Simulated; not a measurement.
# Al2B2Zn6, a composed functional: a self-consistent calculation at fixed positions

Program: an electronic-structure code (development build), plane waves with its own PAW datasets. The cell is a known structure type with other elements put in, at an estimated volume. It was generated, and needn't be a real material.

## Input

Lengths are in Å, energies in eV and positions fractional. Keys for the starting density, mixing and convergence are left out.

```yaml
crystal:
  lattice:
    - [5.211755, 0.0, 0.0]
    - [-2.605878, 4.513519, 0.0]
    - [-2.605878, 1.504506, 5.349375]
  atoms:
    - { symbol: Al, position: [0.0, 0.0, 0.0] }
    - { symbol: Al, position: [0.5, 0.5, 0.5] }
    - { symbol: B, position: [0.25, 0.75, 0.75] }
    - { symbol: B, position: [0.75, 0.25, 0.25] }
    - { symbol: Zn, position: [0.94064, 0.75, 0.75] }
    - { symbol: Zn, position: [0.25, 0.44064, 0.75] }
    - { symbol: Zn, position: [0.55936, 0.05936, 0.75] }
    - { symbol: Zn, position: [0.05936, 0.25, 0.25] }
    - { symbol: Zn, position: [0.75, 0.55936, 0.25] }
    - { symbol: Zn, position: [0.44064, 0.94064, 0.25] }
kpoints:
  mp_grid: { grid: [3, 3, 2], shift: [0, 0, 0] }
magnetization:
  spin_polarized: false
scf:
  occupations: { method: fermi_dirac }
hamiltonian:
  pseudopotentials: { kind: paw }
  xc: { preset: r2scan0, exx: 0.35 }
basis:
  ecutwfc: 500
```

## Result

The hybrid ran on the mesh above. Its free energy and density were then corrected to a 4×4×4 mesh, by adding the change that an r2SCAN run showed between the two meshes.

- Free energy: -21311.0924 eV per cell, -2131.1092 eV per atom (its zero depends on the PAW datasets)
- Valence electrons: 84
- k-points at the start of the run: 8
- Spin: not polarised

Electrons near each atom are the smooth valence density's integral over a sphere (radii in Å: Al 1.40, B 1.15, Zn 1.40). The spheres may overlap, only waves up to 11 Å⁻¹ are summed, and the values aren't ionic charges.

| Atom | Electrons |
|---|---|
| Al 1 | 2.97 |
| Al 2 | 2.97 |
| B 3 | 4.22 |
| B 4 | 4.22 |
| Zn 5 | 12.17 |
| Zn 6 | 12.17 |
| Zn 7 | 12.16 |
| Zn 8 | 12.17 |
| Zn 9 | 12.17 |
| Zn 10 | 12.16 |

Long-wave Fourier components of the smooth valence density, as its integral over the cell times exp(-iG·r), in electrons:

| h k l | d, Å | Re | Im |
|---|---|---|---|
| 0 1 1 | 3.934 | -6.86 | 0.00 |
| 1 0 -1 | 3.934 | -6.86 | 0.00 |
| 1 -1 0 | 3.934 | -6.85 | 0.00 |
| 0 1 -1 | 2.999 | 8.75 | 0.00 |
| 1 0 1 | 2.999 | 8.75 | 0.00 |
| 1 -1 -2 | 2.999 | 8.73 | 0.00 |
| 0 0 2 | 2.675 | -49.4 | 0.00 |
| 1 1 0 | 2.606 | -19.8 | 0.00 |
| 1 -2 -1 | 2.606 | -19.9 | 0.00 |
| 2 -1 -1 | 2.606 | -19.9 | 0.00 |
| 1 1 -1 | 2.343 | 36.5 | 0.00 |
| 1 1 1 | 2.343 | -36.5 | 0.00 |
| 1 -2 0 | 2.343 | -36.5 | 0.00 |
| 1 -2 -2 | 2.343 | 36.5 | 0.00 |

This state isn't known to be the ground state.
